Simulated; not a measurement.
# Sc4Au4, PBE: a self-consistent calculation at fixed positions

Program: an electronic-structure code (development build), plane waves with its own PAW datasets. The cell is strained, with displaced atoms. It was generated, and needn't be a real material.

## Input

Lengths are in Å, energies in eV and positions fractional. Keys for the starting density, mixing and convergence are left out.

```yaml
crystal:
  lattice:
    - [3.268631, 0.015958, -3.25741]
    - [0.026106, 6.666485, -0.00581]
    - [3.226715, 0.010148, 3.215494]
  atoms:
    - { symbol: Sc, position: [0.985358, 0.255352, 0.491465] }
    - { symbol: Sc, position: [0.95869, 0.736784, 0.504895] }
    - { symbol: Sc, position: [0.486805, 0.271326, 0.960476] }
    - { symbol: Sc, position: [0.487662, 0.744544, 0.976845] }
    - { symbol: Au, position: [0.983738, 0.998308, 0.03811] }
    - { symbol: Au, position: [0.013753, 0.526424, 0.009576] }
    - { symbol: Au, position: [0.461216, 0.031668, 0.492435] }
    - { symbol: Au, position: [0.499571, 0.455235, 0.4971] }
kpoints:
  mp_grid: { grid: [4, 3, 4], shift: [0.5, 0.0, 0.0] }
magnetization:
  spin_polarized: false
scf:
  occupations: { method: fermi_dirac }
  lower_state_search: "off"
hamiltonian:
  pseudopotentials: { kind: paw }
  xc: pbe
basis:
  ecutwfc: 420
```

## Result

- Free energy: -61145.3152 eV per cell, -7643.1644 eV per atom (its zero depends on the PAW datasets)
- Energy extrapolated to zero smearing: -61145.2197 eV per cell
- Valence electrons: 120
- k-points at the start of the run: 24
- Spin: not polarised

Electrons near each atom are the smooth valence density's integral over a sphere (radii in Å: Sc 1.40, Au 1.40). The spheres may overlap, only waves up to 11 Å⁻¹ are summed, and the values aren't ionic charges.

| Atom | Electrons |
|---|---|
| Sc 1 | 9.85 |
| Sc 2 | 9.70 |
| Sc 3 | 9.89 |
| Sc 4 | 9.68 |
| Au 5 | 18.01 |
| Au 6 | 18.13 |
| Au 7 | 18.05 |
| Au 8 | 18.20 |

Long-wave Fourier components of the smooth valence density, as its integral over the cell times exp(-iG·r), in electrons:

| h k l | d, Å | Re | Im |
|---|---|---|---|
| 0 1 0 | 6.666 | -2.14 | -5.09 |
| 1 0 0 | 4.614 | 0.05 | -1.92 |
| 0 0 1 | 4.555 | -0.77 | -2.46 |
| 1 1 0 | 3.806 | -1.06 | 7.96 |
| 1 -1 0 | 3.782 | 2.46 | -9.40 |
| 0 1 1 | 3.769 | -0.71 | 6.08 |
| 0 1 -1 | 3.753 | -0.88 | 12.4 |
| 0 2 0 | 3.333 | 20.2 | -1.37 |
| 1 0 1 | 3.247 | 23.1 | -5.98 |
| 1 0 -1 | 3.236 | 22.4 | 5.53 |
| 1 1 1 | 2.929 | 2.51 | 0.15 |
| 1 1 -1 | 2.913 | 3.75 | 3.34 |
| 1 -1 1 | 2.910 | 0.78 | 6.97 |
| 1 -1 -1 | 2.909 | -1.27 | 9.68 |

This state isn't known to be the ground state.
